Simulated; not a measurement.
# H2TiGa2, PBE0: a self-consistent calculation at fixed positions

Program: an electronic-structure code (development build), plane waves with its own PAW datasets. The cell is a known structure type with other elements put in, then strained and with its atoms displaced. It was generated, and needn't be a real material.

## Input

Lengths are in Å, energies in eV and positions fractional. Keys for the starting density, mixing and convergence are left out.

```yaml
crystal:
  lattice:
    - [2.075503, 3.633151, 0.022245]
    - [-2.020854, 3.601599, 0.073329]
    - [-0.055264, 0.059695, 4.497687]
  atoms:
    - { symbol: H, position: [0.324394, 0.344196, 0.112411] }
    - { symbol: H, position: [0.654071, 0.674195, 0.877196] }
    - { symbol: Ti, position: [0.9993, 0.004536, 0.997947] }
    - { symbol: Ga, position: [0.326214, 0.339444, 0.462137] }
    - { symbol: Ga, position: [0.680893, 0.6672, 0.530985] }
kpoints:
  mp_grid: { grid: [3, 3, 3], shift: [0, 0, 0] }
magnetization:
  spin_polarized: false
scf:
  occupations: { method: fermi_dirac }
hamiltonian:
  pseudopotentials: { kind: paw }
  xc: pbe0
basis:
  ecutwfc: 420
```

## Result

The hybrid ran on the mesh above. Its free energy and density were then corrected to a 5×5×4 mesh, by adding the change that a PBE run showed between the two meshes.

- Free energy: -10095.5812 eV per cell, -2019.1162 eV per atom (its zero depends on the PAW datasets)
- Valence electrons: 40
- k-points at the start of the run: 14
- Spin: not polarised

Electrons near each atom are the smooth valence density's integral over a sphere (radii in Å: H 0.66, Ti 1.40, Ga 1.40). The spheres may overlap, only waves up to 11 Å⁻¹ are summed, and the values aren't ionic charges.

| Atom | Electrons |
|---|---|
| H 1 | 0.69 |
| H 2 | 0.69 |
| Ti 3 | 10.37 |
| Ga 4 | 12.43 |
| Ga 5 | 12.44 |

Long-wave Fourier components of the smooth valence density, as its integral over the cell times exp(-iG·r), in electrons:

| h k l | d, Å | Re | Im |
|---|---|---|---|
| 0 0 1 | 4.495 | -10.8 | -0.30 |
| 1 1 0 | 3.616 | -3.36 | 0.26 |
| 1 0 0 | 3.588 | -1.39 | 0.17 |
| 0 1 0 | 3.540 | -2.89 | 0.03 |
| 1 1 1 | 2.855 | 19.8 | -0.34 |
| 0 1 1 | 2.829 | 11.2 | -0.07 |
| 1 0 -1 | 2.816 | 18.0 | -0.53 |
| 1 0 1 | 2.792 | 9.70 | -0.01 |
| 1 1 -1 | 2.781 | 11.6 | -0.62 |
| 0 1 -1 | 2.735 | 18.7 | -0.79 |
| 0 0 2 | 2.248 | 19.4 | 0.74 |
| 2 1 0 | 2.092 | 20.3 | -0.95 |
| 1 2 0 | 2.063 | 20.1 | -1.22 |
| 1 -1 0 | 2.047 | 19.9 | 0.26 |

This state isn't known to be the ground state.
